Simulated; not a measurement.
# Ag2F6Hg2, HSE06: a self-consistent calculation at fixed positions

Program: an electronic-structure code (development build), plane waves with its own PAW datasets. The cell is a known structure type with other elements put in, then strained and with its atoms displaced. It was generated, and needn't be a real material.

## Input

Lengths are in Å, energies in eV and positions fractional. Keys for the starting density, mixing and convergence are left out.

```yaml
crystal:
  lattice:
    - [-3.02788, 2.982045, 4.050297]
    - [2.978887, -2.973386, 4.007023]
    - [3.027997, 2.973503, -4.043797]
  atoms:
    - { symbol: Ag, position: [0.501337, 0.997987, 0.499773] }
    - { symbol: Ag, position: [0.993212, 0.497616, 0.495836] }
    - { symbol: F, position: [0.758437, 0.25342, 0.50521] }
    - { symbol: F, position: [0.24974, 0.746025, 0.497368] }
    - { symbol: Hg, position: [0.242073, 0.244723, 0.989688] }
    - { symbol: Hg, position: [0.751013, 0.762237, 0.00971] }
    - { symbol: F, position: [0.724004, 0.23124, 0.961893] }
    - { symbol: F, position: [0.231601, 0.269498, 0.498868] }
    - { symbol: F, position: [0.267661, 0.775185, 0.039346] }
    - { symbol: F, position: [0.769789, 0.733141, 0.497042] }
kpoints:
  mp_grid: { grid: [2, 2, 3], shift: [0, 0, 0] }
magnetization:
  spin_polarized: false
scf:
  occupations: { method: fermi_dirac }
hamiltonian:
  pseudopotentials: { kind: paw }
  xc: hse06
basis:
  ecutwfc: 420
```

## Result

The hybrid ran on the mesh above. Its free energy and density were then corrected to a 4×4×4 mesh, by adding the change that a PBE run showed between the two meshes.

- Free energy: -47660.0224 eV per cell, -4766.0022 eV per atom (its zero depends on the PAW datasets)
- Valence electrons: 120
- k-points at the start of the run: 8
- Spin: not polarised

Electrons near each atom are the smooth valence density's integral over a sphere (radii in Å: Ag 1.40, F 0.96, Hg 1.40). The spheres may overlap, only waves up to 11 Å⁻¹ are summed, and the values aren't ionic charges.

| Atom | Electrons |
|---|---|
| Ag 1 | 18.45 |
| Ag 2 | 18.50 |
| F 3 | 6.76 |
| F 4 | 6.75 |
| Hg 5 | 18.29 |
| Hg 6 | 18.29 |
| F 7 | 6.73 |
| F 8 | 6.72 |
| F 9 | 6.73 |
| F 10 | 6.73 |

Long-wave Fourier components of the smooth valence density, as its integral over the cell times exp(-iG·r), in electrons:

| h k l | d, Å | Re | Im |
|---|---|---|---|
| 1 0 -1 | 4.844 | -1.41 | -0.36 |
| 1 0 0 | 4.794 | 1.03 | 0.75 |
| 0 1 0 | 4.788 | 1.79 | -0.10 |
| 0 1 -1 | 4.784 | -0.23 | -0.35 |
| 0 0 1 | 4.229 | -12.1 | -0.46 |
| 1 -1 0 | 4.229 | -12.0 | 1.06 |
| 1 1 -1 | 4.028 | 11.7 | 0.57 |
| 1 -1 -1 | 3.003 | 39.7 | 0.12 |
| 1 -1 1 | 2.978 | 39.4 | 0.54 |
| 2 0 -1 | 2.932 | -38.7 | -2.83 |
| 1 1 -2 | 2.927 | -38.6 | 0.49 |
| 1 1 0 | 2.907 | -38.4 | -0.81 |
| 0 2 -1 | 2.902 | -38.3 | 0.98 |
| 2 -1 -1 | 2.553 | -5.72 | 0.71 |

This state isn't known to be the ground state.
